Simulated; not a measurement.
# Cr2K2O4, PBE with spin-orbit coupling: a self-consistent calculation at fixed positions

Program: an electronic-structure code (development build), plane waves with its own PAW datasets. The cell is a known structure type with other elements put in, at an estimated volume. It was generated, and needn't be a real material.

## Input

Lengths are in Å, energies in eV and positions fractional. Keys for the starting density, mixing and convergence are left out.

```yaml
crystal:
  lattice:
    - [0.0, 3.874125, 3.874125]
    - [3.874125, 0.0, 3.874125]
    - [3.874125, 3.874125, 0.0]
  atoms:
    - { symbol: Cr, position: [0.125, 0.125, 0.125], spin: 3, spin_axis: [0.70711, 0.70711, 0.0] }
    - { symbol: Cr, position: [0.875, 0.875, 0.875], spin: 3, spin_axis: [0.70711, 0.70711, 0.0] }
    - { symbol: K, position: [0.375, 0.375, 0.375] }
    - { symbol: K, position: [0.625, 0.625, 0.625] }
    - { symbol: O, position: [0.0, 0.0, 0.0] }
    - { symbol: O, position: [0.5, 0.0, 0.0] }
    - { symbol: O, position: [0.0, 0.0, 0.5] }
    - { symbol: O, position: [0.0, 0.5, 0.0] }
kpoints:
  mp_grid: { grid: [4, 4, 4], shift: [0.0, 0.0, 0.0] }
magnetization:
  noncollinear: true
  spin_orbit: true
scf:
  occupations: { method: fermi_dirac, width: 0.0554 }
hamiltonian:
  pseudopotentials: { kind: paw_fr }
  xc: pbe
basis:
  ecutwfc: 420
```

## Result

- Free energy: -12101.0505 eV per cell, -1512.6313 eV per atom (its zero depends on the PAW datasets)
- Energy extrapolated to zero smearing: -12101.0213 eV per cell
- Valence electrons: 70
- k-points at the start of the run: 18
- Spin: spinor wavefunctions
- Total spin moment of the cell: about (0.4, 0.4, 0.0) μB

Electrons near each atom are the smooth valence density's integral over a sphere (radii in Å: Cr 1.40, K 1.40, O 0.95). The spheres may overlap, only waves up to 11 Å⁻¹ are summed, and the values aren't ionic charges. The spin moments are the program's own, under a smooth weight round each atom that overlaps its neighbours', so an atom can show some of a neighbour's spin and they needn't add up to the total.

| Atom | Electrons | Spin moment (x, y, z), μB |
|---|---|---|
| Cr 1 | 16.71 | 0.15, 0.15, 0.00 |
| Cr 2 | 16.71 | 0.15, 0.15, 0.00 |
| K 3 | 7.85 | 0.00, 0.00, 0.00 |
| K 4 | 7.85 | 0.00, 0.00, 0.00 |
| O 5 | 5.91 | 0.04, 0.04, 0.00 |
| O 6 | 5.91 | 0.04, 0.04, 0.00 |
| O 7 | 5.91 | 0.04, 0.04, 0.00 |
| O 8 | 5.91 | 0.04, 0.04, 0.00 |

Long-wave Fourier components of the smooth valence density, as its integral over the cell times exp(-iG·r), in electrons:

| h k l | d, Å | Re | Im |
|---|---|---|---|
| 0 0 1 | 4.473 | 17.6 | 0.00 |
| 0 1 0 | 4.473 | 17.6 | 0.00 |
| 1 0 0 | 4.473 | 17.6 | 0.00 |
| 1 1 1 | 4.473 | -17.6 | 0.00 |
| 0 1 -1 | 2.739 | 26.8 | 0.00 |
| 1 0 -1 | 2.739 | 26.8 | 0.00 |
| 1 1 2 | 2.739 | -26.8 | 0.00 |
| 1 2 1 | 2.739 | -26.8 | 0.00 |
| 1 -1 0 | 2.739 | 26.8 | 0.00 |
| 2 1 1 | 2.739 | -26.8 | 0.00 |
| 0 1 2 | 2.336 | 1.76 | 0.00 |
| 0 2 1 | 2.336 | 1.76 | 0.00 |
| 1 0 2 | 2.336 | 1.76 | 0.00 |
| 1 1 -1 | 2.336 | -1.76 | 0.00 |

This state isn't known to be the ground state.
